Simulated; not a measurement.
# Sc2Ge2Au2, PBEsol: a self-consistent calculation at fixed positions

Program: an electronic-structure code (development build), plane waves with its own PAW datasets. The cell matches entry 1510169 of the Crystallography Open Database, at 1.024 times its volume per atom.

## Input

Lengths are in Å, energies in eV and positions fractional. Keys for the starting density, mixing and convergence are left out.

```yaml
crystal:
  lattice:
    - [2.171287, 3.760778, 0.0]
    - [-2.171287, 3.760778, 0.0]
    - [0.0, 0.0, 6.90042]
  atoms:
    - { symbol: Sc, position: [0.0, 0.0, 0.0012] }
    - { symbol: Sc, position: [0.0, 0.0, 0.5012] }
    - { symbol: Ge, position: [0.3333, 0.3334, 0.298] }
    - { symbol: Ge, position: [0.6666, 0.6667, 0.798] }
    - { symbol: Au, position: [0.3333, 0.3334, 0.7] }
    - { symbol: Au, position: [0.6666, 0.6667, 0.2] }
kpoints:
  mp_grid: { grid: [5, 5, 3], shift: [0.0, 0.0, 0.5] }
magnetization:
  spin_polarized: false
scf:
  occupations: { method: fermi_dirac, width: 0.0236 }
  lower_state_search: "off"
hamiltonian:
  pseudopotentials: { kind: paw }
  xc: pbesol
basis:
  ecutwfc: 420
```

## Result

- Free energy: -38748.6799 eV per cell, -6458.1133 eV per atom (its zero depends on the PAW datasets)
- Energy extrapolated to zero smearing: -38748.6771 eV per cell
- Valence electrons: 88
- k-points at the start of the run: 24
- Spin: not polarised

Electrons near each atom are the smooth valence density's integral over a sphere (radii in Å: Sc 1.40, Ge 1.40, Au 1.40). The spheres may overlap, only waves up to 11 Å⁻¹ are summed, and the values aren't ionic charges.

| Atom | Electrons |
|---|---|
| Sc 1 | 9.48 |
| Sc 2 | 9.48 |
| Ge 3 | 13.15 |
| Ge 4 | 13.15 |
| Au 5 | 18.04 |
| Au 6 | 18.04 |

Long-wave Fourier components of the smooth valence density, as its integral over the cell times exp(-iG·r), in electrons:

| h k l | d, Å | Re | Im |
|---|---|---|---|
| 0 1 0 | 3.761 | -9.78 | 0.01 |
| 1 0 0 | 3.761 | -9.78 | -0.01 |
| 1 1 0 | 3.761 | -9.76 | 0.00 |
| 0 0 2 | 3.450 | -24.2 | -3.74 |
| 0 1 1 | 3.302 | 4.00 | 12.0 |
| 0 1 -1 | 3.302 | -3.99 | 12.0 |
| 1 0 1 | 3.302 | 3.99 | 12.0 |
| 1 0 -1 | 3.302 | -4.00 | 12.0 |
| 1 1 1 | 3.302 | -3.99 | -12.0 |
| 1 1 -1 | 3.302 | 3.99 | -12.0 |
| 0 1 2 | 2.542 | 25.8 | 0.64 |
| 0 1 -2 | 2.542 | 25.8 | -0.65 |
| 1 0 2 | 2.542 | 25.8 | 0.65 |
| 1 0 -2 | 2.542 | 25.8 | -0.64 |

This state isn't known to be the ground state.
